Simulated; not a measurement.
# Y2Cl12Li2Cs4, PBE: a self-consistent calculation at fixed positions

Program: an electronic-structure code (development build), plane waves with its own PAW datasets. The cell is a crystal's, with a point defect. It was generated, and needn't be a real material.

## Input

Lengths are in Å, energies in eV and positions fractional. Keys for the starting density, mixing and convergence are left out.

```yaml
crystal:
  lattice:
    - [-5.192044, 0.01413, 5.324723]
    - [5.212619, -0.010712, 5.345298]
    - [-0.024842, 10.39806, 0.003418]
  atoms:
    - { symbol: "Y", position: [0.003521, 0.992171, 0.004427] }
    - { symbol: "Y", position: [0.496526, 0.502224, 0.50333] }
    - { symbol: Cl, position: [0.249193, 0.748641, 0.499148] }
    - { symbol: Cl, position: [0.744565, 0.254802, 0.002131] }
    - { symbol: Cl, position: [0.000925, 0.001729, 0.25437] }
    - { symbol: Cl, position: [0.494425, 0.49775, 0.749466] }
    - { symbol: Cl, position: [0.253895, 0.753389, 0.994873] }
    - { symbol: Cl, position: [0.757885, 0.250978, 0.492918] }
    - { symbol: Cl, position: [0.007528, 0.998593, 0.751623] }
    - { symbol: Cl, position: [0.495459, 0.503052, 0.247926] }
    - { symbol: Li, position: [0.246799, 0.246715, 0.999251] }
    - { symbol: Cl, position: [0.739798, 0.752164, 0.502016] }
    - { symbol: Cl, position: [0.248983, 0.250114, 0.496043] }
    - { symbol: Cl, position: [0.745059, 0.749913, 0.001388] }
    - { symbol: Li, position: [0.002271, 0.996494, 0.501134] }
    - { symbol: Cl, position: [0.496984, 0.502907, 0.997152] }
    - { symbol: Cs, position: [0.99451, 0.497629, 0.255978] }
    - { symbol: Cs, position: [0.495694, 0.998506, 0.752548] }
    - { symbol: Cs, position: [0.005443, 0.500157, 0.754514] }
    - { symbol: Cs, position: [0.505053, 0.00444, 0.246382] }
kpoints:
  mp_grid: { grid: [3, 3, 2], shift: [0.0, 0.5, 0.5] }
magnetization:
  spin_polarized: false
scf:
  occupations: { method: fermi_dirac }
  lower_state_search: "off"
hamiltonian:
  pseudopotentials: { kind: paw }
  xc: pbe
total_charge: -2
basis:
  ecutwfc: 420
```

## Result

- Free energy: -43765.0911 eV per cell, -2188.2546 eV per atom (its zero depends on the PAW datasets)
- Energy extrapolated to zero smearing: -43765.0463 eV per cell
- Valence electrons: 150
- k-points at the start of the run: 9
- Spin: not polarised

Electrons near each atom are the smooth valence density's integral over a sphere (radii in Å: Y 1.40, Cl 1.28, Li 1.40, Cs 1.40). The spheres may overlap, only waves up to 11 Å⁻¹ are summed, and the values aren't ionic charges.

| Atom | Electrons |
|---|---|
| Y 1 | 8.98 |
| Y 2 | 8.96 |
| Cl 3 | 6.29 |
| Cl 4 | 6.26 |
| Cl 5 | 6.28 |
| Cl 6 | 6.29 |
| Cl 7 | 6.30 |
| Cl 8 | 6.27 |
| Cl 9 | 6.27 |
| Cl 10 | 6.27 |
| Li 11 | 2.67 |
| Cl 12 | 6.27 |
| Cl 13 | 6.27 |
| Cl 14 | 6.27 |
| Li 15 | 2.55 |
| Cl 16 | 6.40 |
| Cs 17 | 6.70 |
| Cs 18 | 6.70 |
| Cs 19 | 6.70 |
| Cs 20 | 6.70 |

Long-wave Fourier components of the smooth valence density, as its integral over the cell times exp(-iG·r), in electrons:

| h k l | d, Å | Re | Im |
|---|---|---|---|
| 0 0 1 | 10.398 | 0.60 | -0.28 |
| 0 1 0 | 7.464 | -3.83 | 4.12 |
| 1 0 0 | 7.435 | -4.35 | 2.34 |
| 0 1 -1 | 6.072 | 10.1 | 4.22 |
| 1 0 1 | 6.059 | 9.54 | 2.83 |
| 0 1 1 | 6.055 | 8.23 | 3.27 |
| 1 0 -1 | 6.037 | 6.58 | 3.84 |
| 1 1 0 | 5.335 | 26.6 | -0.84 |
| 1 -1 0 | 5.202 | 20.0 | 0.53 |
| 0 0 2 | 5.199 | 20.0 | 1.17 |
| 1 1 1 | 4.748 | 6.10 | 0.05 |
| 1 1 -1 | 4.745 | 6.18 | 0.08 |
| 1 -1 1 | 4.661 | 0.33 | -1.30 |
| 1 -1 -1 | 4.644 | -0.26 | -1.52 |

This state isn't known to be the ground state.
